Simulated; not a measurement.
# Sr2F12Pb2, PBEsol: a self-consistent calculation at fixed positions

Program: an electronic-structure code (development build), plane waves with its own PAW datasets. The cell is a slab in vacuum. It was generated, and needn't be a real material.

## Input

Lengths are in Å, energies in eV and positions fractional. Keys for the starting density, mixing and convergence are left out.

```yaml
crystal:
  lattice:
    - [10.475142, 0.0, 0.0]
    - [-0.003866, -5.027077, 0.0]
    - [0.0, 0.0, 20.6610577]
  atoms:
    - { symbol: Sr, position: [0.040382, 0.986744, 0.43167242] }
    - { symbol: Sr, position: [0.658042, 0.023636, 0.52982934] }
    - { symbol: F, position: [0.281723, 0.195099, 0.41140198] }
    - { symbol: F, position: [0.800914, 0.172046, 0.43403066] }
    - { symbol: F, position: [0.422431, 0.784695, 0.53728879] }
    - { symbol: F, position: [0.893279, 0.769955, 0.52173023] }
    - { symbol: F, position: [0.808146, 0.758172, 0.43033242] }
    - { symbol: F, position: [0.269879, 0.780973, 0.41282952] }
    - { symbol: F, position: [0.890825, 0.195135, 0.52022206] }
    - { symbol: F, position: [0.423852, 0.196417, 0.53974302] }
    - { symbol: F, position: [0.663108, 0.511932, 0.529847] }
    - { symbol: F, position: [0.17016, 0.977587, 0.5329171] }
    - { symbol: F, position: [0.167831, 0.458017, 0.53099656] }
    - { symbol: F, position: [0.533054, 0.477602, 0.4200033] }
    - { symbol: Pb, position: [0.34662, 0.500532, 0.47416147] }
    - { symbol: Pb, position: [0.968499, 0.490479, 0.58859802] }
kpoints:
  mp_grid: { grid: [2, 4, 1], shift: [0.0, 0.0, 0.0] }
magnetization:
  spin_polarized: false
scf:
  occupations: { method: fermi_dirac, width: 0.1022 }
  lower_state_search: "off"
hamiltonian:
  pseudopotentials: { kind: paw }
  xc: pbesol
efield:
  axis: 3
  dipole_correction: true
  amplitude: 0.135
basis:
  ecutwfc: 420
```

## Result

- Free energy: -40098.0883 eV per cell, -2506.1305 eV per atom (its zero depends on the PAW datasets)
- Energy extrapolated to zero smearing: -40097.8939 eV per cell
- Valence electrons: 132
- k-points at the start of the run: 6
- Spin: not polarised

Electrons near each atom are the smooth valence density's integral over a sphere (radii in Å: Sr 1.40, F 0.96, Pb 1.40). The spheres may overlap, only waves up to 11 Å⁻¹ are summed, and the values aren't ionic charges.

| Atom | Electrons |
|---|---|
| Sr 1 | 7.92 |
| Sr 2 | 7.94 |
| F 3 | 6.63 |
| F 4 | 6.50 |
| F 5 | 6.62 |
| F 6 | 6.67 |
| F 7 | 6.47 |
| F 8 | 6.66 |
| F 9 | 6.66 |
| F 10 | 6.60 |
| F 11 | 6.61 |
| F 12 | 6.55 |
| F 13 | 6.62 |
| F 14 | 6.55 |
| Pb 15 | 12.00 |
| Pb 16 | 11.88 |

Long-wave Fourier components of the smooth valence density, as the integral over the cell of the density times exp(-iG·r), in electrons:

| h k l | d, Å | Re | Im |
|---|---|---|---|
| 0 0 1 | 20.661 | -122 | -4.55 |
| 1 0 0 | 10.475 | 6.01 | -5.97 |
| 0 0 2 | 10.331 | 96.3 | 6.69 |
| 1 0 1 | 9.343 | -8.96 | 10.3 |
| 1 0 -1 | 9.343 | -0.04 | -0.05 |
| 1 0 2 | 7.355 | 7.75 | -10.9 |
| 1 0 -2 | 7.355 | -6.38 | 5.05 |
| 0 0 3 | 6.887 | -61.2 | -4.66 |
| 1 0 3 | 5.755 | -3.14 | 7.43 |
| 1 0 -3 | 5.755 | 10.5 | -6.95 |
| 2 0 0 | 5.238 | -6.83 | 20.5 |
| 0 0 4 | 5.165 | 26.4 | -2.09 |
| 2 0 1 | 5.077 | 9.41 | -8.05 |
| 2 0 -1 | 5.077 | 4.22 | -29.7 |

This state isn't known to be the ground state.
